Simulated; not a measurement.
# Au2Sr2Sb2, PBE: a self-consistent calculation at fixed positions

Program: an electronic-structure code (development build), plane waves with its own PAW datasets. The cell is a known structure type with other elements put in, at an estimated volume. It was generated, and needn't be a real material.

## Input

Lengths are in Å, energies in eV and positions fractional. Keys for the starting density, mixing and convergence are left out.

```yaml
crystal:
  lattice:
    - [4.678575, 0.0, 0.0]
    - [-2.339288, 4.051769, 0.0]
    - [0.0, 0.0, 9.165907]
  atoms:
    - { symbol: Au, position: [0.0, 0.0, 0.0] }
    - { symbol: Au, position: [0.0, 0.0, 0.5] }
    - { symbol: Sr, position: [0.3333, 0.6667, 0.25] }
    - { symbol: Sr, position: [0.6666, 0.3333, 0.75] }
    - { symbol: Sb, position: [0.3333, 0.6667, 0.75] }
    - { symbol: Sb, position: [0.6666, 0.3333, 0.25] }
kpoints:
  mp_grid: { grid: [5, 5, 2], shift: [0.0, 0.0, 0.5] }
magnetization:
  spin_polarized: false
scf:
  occupations: { method: fermi_dirac, width: 0.1167 }
  lower_state_search: "off"
hamiltonian:
  pseudopotentials: { kind: paw }
  xc: pbe
basis:
  ecutwfc: 420
```

## Result

- Free energy: -46353.5646 eV per cell, -7725.5941 eV per atom (its zero depends on the PAW datasets)
- Energy extrapolated to zero smearing: -46353.4934 eV per cell
- Valence electrons: 88
- k-points at the start of the run: 9
- Spin: not polarised

Electrons near each atom are the smooth valence density's integral over a sphere (radii in Å: Au 1.40, Sr 1.40, Sb 1.40). The spheres may overlap, only waves up to 11 Å⁻¹ are summed, and the values aren't ionic charges.

| Atom | Electrons |
|---|---|
| Au 1 | 17.64 |
| Au 2 | 17.64 |
| Sr 3 | 8.35 |
| Sr 4 | 8.35 |
| Sb 5 | 13.27 |
| Sb 6 | 13.27 |

Long-wave Fourier components of the smooth valence density, as its integral over the cell times exp(-iG·r), in electrons:

| h k l | d, Å | Re | Im |
|---|---|---|---|
| 0 0 2 | 4.583 | -6.50 | 0.00 |
| 0 1 0 | 4.052 | 11.9 | 0.00 |
| 1 0 0 | 4.052 | 11.8 | -0.01 |
| 1 -1 0 | 4.052 | 11.8 | -0.01 |
| 0 1 1 | 3.706 | -8.06 | 0.00 |
| 0 1 -1 | 3.706 | 8.06 | 0.00 |
| 1 0 1 | 3.706 | 8.06 | 0.00 |
| 1 0 -1 | 3.706 | -8.06 | 0.00 |
| 1 -1 1 | 3.706 | -8.06 | 0.00 |
| 1 -1 -1 | 3.706 | 8.06 | 0.00 |
| 0 1 2 | 3.035 | 37.4 | 0.00 |
| 0 1 -2 | 3.035 | 37.4 | 0.00 |
| 1 0 2 | 3.035 | 37.4 | 0.00 |
| 1 0 -2 | 3.035 | 37.4 | 0.00 |

This state isn't known to be the ground state.
